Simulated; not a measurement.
# Ge2ThRu2, r2SCAN: a self-consistent calculation at fixed positions

Program: an electronic-structure code (development build), plane waves with its own PAW datasets. The cell matches entry 1539361 of the Crystallography Open Database, at 1.042 times its volume per atom.

## Input

Lengths are in Å, energies in eV and positions fractional. Keys for the starting density, mixing and convergence are left out.

```yaml
crystal:
  lattice:
    - [-2.16169222, 2.16169222, 5.04023078]
    - [2.16169222, -2.16169222, 5.04023078]
    - [2.16169222, 2.16169222, -5.04023078]
  atoms:
    - { symbol: Ge, position: [0.375, 0.375, 0.0] }
    - { symbol: Ge, position: [0.625, 0.625, 0.0] }
    - { symbol: Th, position: [0.0, 0.0, 0.0] }
    - { symbol: Ru, position: [0.75, 0.25, 0.5] }
    - { symbol: Ru, position: [0.25, 0.75, 0.5] }
kpoints:
  mp_grid: { grid: [5, 5, 6], shift: [0.0, 0.0, 0.0] }
magnetization:
  spin_polarized: false
scf:
  occupations: { method: methfessel_paxton, width: 0.1291 }
  lower_state_search: "off"
hamiltonian:
  pseudopotentials: { kind: paw }
  xc: r2scan
basis:
  ecutwfc: 500
```

## Result

- Free energy: -33635.3240 eV per cell, -6727.0648 eV per atom (its zero depends on the PAW datasets)
- Energy extrapolated to zero smearing: -33635.3240 eV per cell
- Valence electrons: 72
- k-points at the start of the run: 48
- Spin: not polarised

Electrons near each atom are the smooth valence density's integral over a sphere (radii in Å: Ge 1.40, Th 1.40, Ru 1.40). The spheres may overlap, only waves up to 11 Å⁻¹ are summed, and the values aren't ionic charges.

| Atom | Electrons |
|---|---|
| Ge 1 | 13.40 |
| Ge 2 | 13.40 |
| Th 3 | 8.44 |
| Ru 4 | 15.28 |
| Ru 5 | 15.28 |

Long-wave Fourier components of the smooth valence density, as its integral over the cell times exp(-iG·r), in electrons:

| h k l | d, Å | Re | Im |
|---|---|---|---|
| 1 1 -1 | 5.040 | -18.9 | 0.00 |
| 0 1 0 | 3.973 | -9.72 | 0.00 |
| 0 1 -1 | 3.973 | -9.72 | 0.00 |
| 1 0 0 | 3.973 | -9.72 | 0.00 |
| 1 0 -1 | 3.973 | -9.72 | 0.00 |
| 0 0 1 | 3.057 | 3.72 | 0.00 |
| 1 -1 0 | 3.057 | 3.73 | 0.00 |
| 1 2 -2 | 2.653 | 15.5 | 0.00 |
| 1 2 -1 | 2.653 | 15.5 | 0.00 |
| 2 1 -2 | 2.653 | 15.5 | 0.00 |
| 2 1 -1 | 2.653 | 15.5 | 0.00 |
| 0 2 -1 | 2.614 | 19.5 | 0.00 |
| 1 1 0 | 2.614 | 19.5 | 0.00 |
| 1 1 -2 | 2.614 | 19.5 | 0.00 |

This state isn't known to be the ground state.
